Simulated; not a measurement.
# Sn4Zr4Tb2, PBE +U: a self-consistent calculation at fixed positions

Program: an electronic-structure code (development build), plane waves with its own PAW datasets. The cell is a known structure type with other elements put in, at an estimated volume. It was generated, and needn't be a real material.

## Input

Lengths are in Å, energies in eV and positions fractional. Keys for the starting density, mixing and convergence are left out.

```yaml
crystal:
  lattice:
    - [4.59537543, 0.0, 0.0]
    - [0.0, 4.59537543, 0.0]
    - [0.0, 0.0, 10.41758894]
  atoms:
    - { symbol: Sn, position: [0.0, 0.0, 0.5] }
    - { symbol: Sn, position: [0.5, 0.5, 0.5] }
    - { symbol: Zr, position: [0.0, 0.0, 0.0] }
    - { symbol: Zr, position: [0.5, 0.5, 0.0] }
    - { symbol: Zr, position: [0.0, 0.5, 0.6337] }
    - { symbol: Zr, position: [0.5, 0.0, 0.3663] }
    - { symbol: Sn, position: [0.0, 0.5, 0.8739] }
    - { symbol: Sn, position: [0.5, 0.0, 0.1261] }
    - { symbol: Tb, position: [0.0, 0.5, 0.2451] }
    - { symbol: Tb, position: [0.5, 0.0, 0.7549] }
kpoints:
  mp_grid: { grid: [4, 4, 2], shift: [0.5, 0.5, 0.0] }
magnetization:
  spin_polarized: true
scf:
  occupations: { method: fermi_dirac, width: 0.0187 }
hamiltonian:
  pseudopotentials: { kind: paw }
  xc: pbe
  hubbard:
    projectors: all-electron-ortho-atomic
    sites: [{ species: Tb, l: f, u_eff: 3.61 }]
basis:
  ecutwfc: 420
```

## Result

- Free energy: -60714.6980 eV per cell, -6071.4698 eV per atom (its zero depends on the PAW datasets)
- Energy extrapolated to zero smearing: -60714.6923 eV per cell
- Valence electrons: 142
- k-points at the start of the run: 16 (the crystal's symmetry wasn't imposed)
- Spin: collinear
- Total spin moment of the cell: about 12.6 μB

Electrons near each atom are the smooth valence density's integral over a sphere (radii in Å: Sn 1.40, Zr 1.40, Tb 1.40). The spheres may overlap, only waves up to 11 Å⁻¹ are summed, and the values aren't ionic charges. The spin moments are the program's own, from other spheres that don't overlap.

| Atom | Electrons | Spin moment, μB |
|---|---|---|
| Sn 1 | 12.68 | -0.01 |
| Sn 2 | 12.68 | -0.01 |
| Zr 3 | 10.44 | -0.03 |
| Zr 4 | 10.44 | -0.03 |
| Zr 5 | 10.51 | 0.05 |
| Zr 6 | 10.51 | 0.05 |
| Sn 7 | 12.93 | -0.01 |
| Sn 8 | 12.93 | -0.01 |
| Tb 9 | 16.67 | 6.13 |
| Tb 10 | 16.67 | 6.13 |

Long-wave Fourier components of the smooth valence density, as its integral over the cell times exp(-iG·r), in electrons:

| h k l | d, Å | Re | Im |
|---|---|---|---|
| 0 0 1 | 10.418 | 0.74 | 0.00 |
| 0 0 2 | 5.209 | 8.05 | 0.00 |
| 0 1 1 | 4.205 | 0.00 | 1.37 |
| 0 1 -1 | 4.205 | 0.00 | -1.37 |
| 1 0 1 | 4.205 | 0.00 | -1.37 |
| 1 0 -1 | 4.205 | 0.00 | 1.37 |
| 0 0 3 | 3.473 | -8.66 | 0.00 |
| 0 1 2 | 3.446 | 0.00 | -2.98 |
| 0 1 -2 | 3.446 | 0.00 | 2.98 |
| 1 0 2 | 3.446 | 0.00 | 2.98 |
| 1 0 -2 | 3.446 | 0.00 | -2.98 |
| 1 1 0 | 3.249 | -24.4 | 0.00 |
| 1 -1 0 | 3.249 | -24.4 | 0.00 |
| 1 1 1 | 3.102 | -8.81 | 0.00 |

This state isn't known to be the ground state. An open f shell has many self-consistent states, and a run often ends in a higher one.
